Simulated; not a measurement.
# B4Ho2, PBE +U: a self-consistent calculation at fixed positions

Program: an electronic-structure code (development build), plane waves with its own PAW datasets. The cell matches entry 1510717 of the Crystallography Open Database, at 0.994 times its volume per atom.

## Input

Lengths are in Å, energies in eV and positions fractional. Keys for the starting density, mixing and convergence are left out.

```yaml
crystal:
  lattice:
    - [3.27470605, 0.0, 3.80568551]
    - [-1.63735302, 2.83597927, 0.0]
    - [3.27470605, 0.0, -3.80568551]
  atoms:
    - { symbol: B, position: [0.41665, 0.6667, 0.91665] }
    - { symbol: B, position: [0.91665, 0.6667, 0.41665] }
    - { symbol: B, position: [0.0833, 0.3333, 0.5833] }
    - { symbol: B, position: [0.5833, 0.3333, 0.0833] }
    - { symbol: Ho, position: [0.0, 0.0, 0.0], spin: 4.0 }
    - { symbol: Ho, position: [0.5, 0.0, 0.5], spin: -4.0 }
kpoints:
  mp_grid: { grid: [4, 6, 4], shift: [0.0, 0.5, 0.0] }
magnetization:
  spin_polarized: true
scf:
  occupations: { method: fermi_dirac }
hamiltonian:
  pseudopotentials: { kind: paw }
  xc: pbe
  hubbard:
    projectors: all-electron-ortho-atomic
    sites: [{ species: Ho, l: f, u_eff: 2.79 }]
basis:
  ecutwfc: 420
```

## Result

- Free energy: -23264.6332 eV per cell, -3877.4389 eV per atom (its zero depends on the PAW datasets)
- Energy extrapolated to zero smearing: -23264.5983 eV per cell
- Valence electrons: 54
- k-points at the start of the run: 48 (the crystal's symmetry wasn't imposed)
- Spin: collinear
- Total spin moment of the cell: about 0.0 μB

Electrons near each atom are the smooth valence density's integral over a sphere (radii in Å: B 1.15, Ho 1.40). The spheres may overlap, only waves up to 11 Å⁻¹ are summed, and the values aren't ionic charges. The spin moments are the program's own, from other spheres that don't overlap.

| Atom | Electrons | Spin moment, μB |
|---|---|---|
| B 1 | 2.99 | 0.00 |
| B 2 | 2.99 | 0.00 |
| B 3 | 2.99 | 0.00 |
| B 4 | 2.99 | 0.00 |
| Ho 5 | 19.06 | 3.97 |
| Ho 6 | 19.06 | -3.97 |

Long-wave Fourier components of the smooth valence density, as its integral over the cell times exp(-iG·r), in electrons:

| h k l | d, Å | Re | Im |
|---|---|---|---|
| 1 0 -1 | 3.806 | 23.5 | 0.00 |
| 0 1 0 | 2.836 | 23.1 | 0.00 |
| 1 0 1 | 2.836 | 23.1 | 0.00 |
| 1 -1 1 | 2.836 | 23.1 | 0.00 |
| 1 1 -1 | 2.274 | 22.8 | 0.00 |
| 1 -1 -1 | 2.274 | 22.8 | 0.00 |
| 0 0 2 | 2.274 | 22.8 | 0.00 |
| 2 0 0 | 2.274 | 22.8 | 0.00 |
| 0 1 -2 | 2.274 | 22.8 | 0.00 |
| 2 -1 0 | 2.274 | 22.8 | 0.00 |
| 2 0 -2 | 1.903 | 18.7 | 0.00 |
| 1 1 1 | 1.637 | 14.2 | 0.00 |
| 1 -2 1 | 1.637 | 14.2 | 0.00 |
| 2 -1 2 | 1.637 | 14.2 | 0.00 |

This state isn't known to be the ground state. An open f shell has many self-consistent states, and a run often ends in a higher one.
